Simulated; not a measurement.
# In2ZnAu6, r2SCAN: a self-consistent calculation at fixed positions

Program: an electronic-structure code (development build), plane waves with its own PAW datasets. The cell is a known structure type with other elements put in, then strained and with its atoms displaced. It was generated, and needn't be a real material.

## Input

Lengths are in Å, energies in eV and positions fractional. Keys for the starting density, mixing and convergence are left out.

```yaml
crystal:
  lattice:
    - [0.110169, 5.264662, -0.05144]
    - [4.699939, -2.530914, 0.02691]
    - [1.232053, 0.113013, -8.927151]
  atoms:
    - { symbol: In, position: [0.145114, 0.312214, 0.761559] }
    - { symbol: In, position: [0.837826, 0.710609, 0.252498] }
    - { symbol: Zn, position: [0.008695, 0.996256, 0.989767] }
    - { symbol: Au, position: [0.45878, 0.929782, 0.724996] }
    - { symbol: Au, position: [0.533857, 0.066075, 0.270988] }
    - { symbol: Au, position: [0.290281, 0.593024, 0.062337] }
    - { symbol: Au, position: [0.724123, 0.420249, 0.920176] }
    - { symbol: Au, position: [0.186337, 0.344888, 0.4088] }
    - { symbol: Au, position: [0.817564, 0.682401, 0.594585] }
kpoints:
  mp_grid: { grid: [4, 4, 2], shift: [0.5, 0.5, 0.0] }
magnetization:
  spin_polarized: false
scf:
  occupations: { method: fermi_dirac }
  lower_state_search: "off"
hamiltonian:
  pseudopotentials: { kind: paw }
  xc: r2scan
basis:
  ecutwfc: 500
```

## Result

- Free energy: -93526.9920 eV per cell, -10391.8880 eV per atom (its zero depends on the PAW datasets)
- Energy extrapolated to zero smearing: -93526.9356 eV per cell
- Valence electrons: 152
- k-points at the start of the run: 16
- Spin: not polarised

Electrons near each atom are the smooth valence density's integral over a sphere (radii in Å: In 1.40, Zn 1.40, Au 1.40). The spheres may overlap, only waves up to 11 Å⁻¹ are summed, and the values aren't ionic charges.

| Atom | Electrons |
|---|---|
| In 1 | 11.38 |
| In 2 | 11.30 |
| Zn 3 | 11.17 |
| Au 4 | 17.65 |
| Au 5 | 17.65 |
| Au 6 | 17.66 |
| Au 7 | 17.68 |
| Au 8 | 17.59 |
| Au 9 | 17.61 |

Long-wave Fourier components of the smooth valence density, as its integral over the cell times exp(-iG·r), in electrons:

| h k l | d, Å | Re | Im |
|---|---|---|---|
| 0 0 1 | 8.926 | 9.23 | 2.72 |
| 0 1 0 | 4.708 | -9.48 | 3.45 |
| 1 0 0 | 4.671 | -2.49 | -0.50 |
| 1 -1 0 | 4.518 | 0.22 | 1.81 |
| 0 0 2 | 4.463 | -7.83 | 4.11 |
| 0 1 1 | 4.419 | -6.99 | -1.68 |
| 1 0 1 | 4.290 | -6.00 | 1.05 |
| 1 -1 -1 | 4.112 | -13.5 | 0.08 |
| 1 0 -1 | 4.002 | 3.76 | -3.32 |
| 1 -1 1 | 3.954 | -4.74 | -1.25 |
| 0 1 -1 | 3.949 | -2.95 | 0.93 |
| 0 1 2 | 3.484 | 7.68 | -2.34 |
| 1 0 2 | 3.373 | 25.4 | -0.31 |
| 1 -1 -2 | 3.255 | 22.9 | 0.95 |

This state isn't known to be the ground state.
